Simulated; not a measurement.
# S4U2, PBE with spin-orbit coupling: a self-consistent calculation at fixed positions

Program: an electronic-structure code (development build), plane waves with its own PAW datasets. The cell is a known structure type with other elements put in, at an estimated volume. It was generated, and needn't be a real material. It carries a charge of +1 e.

## Input

Lengths are in Å, energies in eV and positions fractional. Keys for the starting density, mixing and convergence are left out.

```yaml
crystal:
  lattice:
    - [3.933695, 0.0, 0.0]
    - [0.0, 3.933695, 0.0]
    - [0.0, 0.0, 8.074321]
  atoms:
    - { symbol: S, position: [0.5, 0.0, 0.641] }
    - { symbol: S, position: [0.0, 0.5, 0.359] }
    - { symbol: U, position: [0.5, 0.0, 0.2827] }
    - { symbol: U, position: [0.0, 0.5, 0.7173] }
    - { symbol: S, position: [0.0, 0.0, 0.0] }
    - { symbol: S, position: [0.5, 0.5, 0.0] }
kpoints:
  mp_grid: { grid: [5, 5, 3], shift: [0.0, 0.0, 0.5] }
magnetization:
  noncollinear: true
  spin_orbit: true
scf:
  occupations: { method: methfessel_paxton, width: 0.0114 }
hamiltonian:
  pseudopotentials: { kind: paw_fr }
  xc: pbe
total_charge: 1
basis:
  ecutwfc: 420
```

## Result

- Free energy: -31978.9718 eV per cell, -5329.8286 eV per atom (its zero depends on the PAW datasets)
- Energy extrapolated to zero smearing: -31978.9715 eV per cell
- Valence electrons: 51
- k-points at the start of the run: 12
- Spin: spinor wavefunctions, with every site's spin moment under 0.01 μB

Electrons near each atom are the smooth valence density's integral over a sphere (radii in Å: S 1.32, U 1.40). The spheres may overlap, only waves up to 11 Å⁻¹ are summed, and the values aren't ionic charges.

| Atom | Electrons |
|---|---|
| S 1 | 5.37 |
| S 2 | 5.37 |
| U 3 | 10.66 |
| U 4 | 10.66 |
| S 5 | 5.12 |
| S 6 | 5.12 |

Long-wave Fourier components of the smooth valence density, as the integral over the cell of the density times exp(-iG·r), in electrons:

| h k l | d, Å | Re | Im |
|---|---|---|---|
| 0 0 1 | 8.074 | -0.98 | 0.00 |
| 0 0 2 | 4.037 | -8.62 | 0.00 |
| 0 1 1 | 3.536 | 0.00 | -8.27 |
| 0 1 -1 | 3.536 | 0.00 | 8.27 |
| 1 0 1 | 3.536 | 0.00 | 8.27 |
| 1 0 -1 | 3.536 | 0.00 | -8.27 |
| 0 1 2 | 2.817 | 0.00 | -0.70 |
| 0 1 -2 | 2.817 | 0.00 | 0.70 |
| 1 0 2 | 2.817 | 0.00 | 0.70 |
| 1 0 -2 | 2.817 | 0.00 | -0.70 |
| 1 1 0 | 2.781 | -9.59 | 0.00 |
| 1 -1 0 | 2.781 | -9.59 | 0.00 |
| 0 0 3 | 2.691 | 13.1 | 0.00 |
| 1 1 1 | 2.630 | 8.24 | 0.00 |

A later search on this cell and these settings reached a state 70 meV per atom lower, so the state above isn't the ground state. An open f shell has many self-consistent states, and a run often ends in a higher one.
